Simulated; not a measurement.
# Ce2C4B4, r2SCAN: a self-consistent calculation at fixed positions

Program: an electronic-structure code (development build), plane waves with its own PAW datasets. The cell matches entry 1521691 of the Crystallography Open Database, at 1.023 times its volume per atom.

## Input

Lengths are in Å, energies in eV and positions fractional. Keys for the starting density, mixing and convergence are left out.

```yaml
crystal:
  lattice:
    - [5.436709, 0.0, 0.0]
    - [0.0, 5.436709, 0.0]
    - [0.0, 0.0, 3.873345]
  atoms:
    - { symbol: Ce, position: [0.0, 0.0, 0.0] }
    - { symbol: Ce, position: [0.5, 0.5, 0.0] }
    - { symbol: C, position: [0.16, 0.66, 0.5] }
    - { symbol: C, position: [0.34, 0.16, 0.5] }
    - { symbol: C, position: [0.84, 0.34, 0.5] }
    - { symbol: C, position: [0.66, 0.84, 0.5] }
    - { symbol: B, position: [0.361, 0.861, 0.5] }
    - { symbol: B, position: [0.139, 0.361, 0.5] }
    - { symbol: B, position: [0.639, 0.139, 0.5] }
    - { symbol: B, position: [0.861, 0.639, 0.5] }
kpoints:
  mp_grid: { grid: [4, 4, 5], shift: [0.5, 0.5, 0.0] }
magnetization:
  spin_polarized: false
scf:
  occupations: { method: fermi_dirac, width: 0.0386 }
  lower_state_search: standard
hamiltonian:
  pseudopotentials: { kind: paw }
  xc: r2scan
basis:
  ecutwfc: 500
```

## Result

- Free energy: -14817.0105 eV per cell, -1481.7010 eV per atom (its zero depends on the PAW datasets)
- Energy extrapolated to zero smearing: -14816.9829 eV per cell
- Valence electrons: 52
- k-points at the start of the run: 9
- Spin: not polarised

Electrons near each atom are the smooth valence density's integral over a sphere (radii in Å: Ce 1.40, C 1.06, B 1.15). The spheres may overlap, only waves up to 11 Å⁻¹ are summed, and the values aren't ionic charges.

| Atom | Electrons |
|---|---|
| Ce 1 | 9.34 |
| Ce 2 | 9.34 |
| C 3 | 4.24 |
| C 4 | 4.24 |
| C 5 | 4.24 |
| C 6 | 4.24 |
| B 7 | 3.68 |
| B 8 | 3.68 |
| B 9 | 3.68 |
| B 10 | 3.68 |

Long-wave Fourier components of the smooth valence density, as its integral over the cell times exp(-iG·r), in electrons:

| h k l | d, Å | Re | Im |
|---|---|---|---|
| 0 0 1 | 3.873 | -6.34 | 0.00 |
| 1 1 0 | 3.844 | 6.43 | 0.00 |
| 1 -1 0 | 3.844 | 6.43 | 0.00 |
| 1 1 1 | 2.729 | 12.0 | 0.00 |
| 1 1 -1 | 2.729 | 12.0 | 0.00 |
| 1 -1 1 | 2.729 | 12.0 | 0.00 |
| 1 -1 -1 | 2.729 | 12.0 | 0.00 |
| 0 2 0 | 2.718 | 2.81 | 0.00 |
| 2 0 0 | 2.718 | 2.81 | 0.00 |
| 1 2 0 | 2.431 | -2.88 | 0.00 |
| 1 -2 0 | 2.431 | 2.88 | 0.00 |
| 2 1 0 | 2.431 | 2.88 | 0.00 |
| 2 -1 0 | 2.431 | -2.88 | 0.00 |
| 0 2 1 | 2.225 | 7.84 | 0.00 |

This state isn't known to be the ground state.
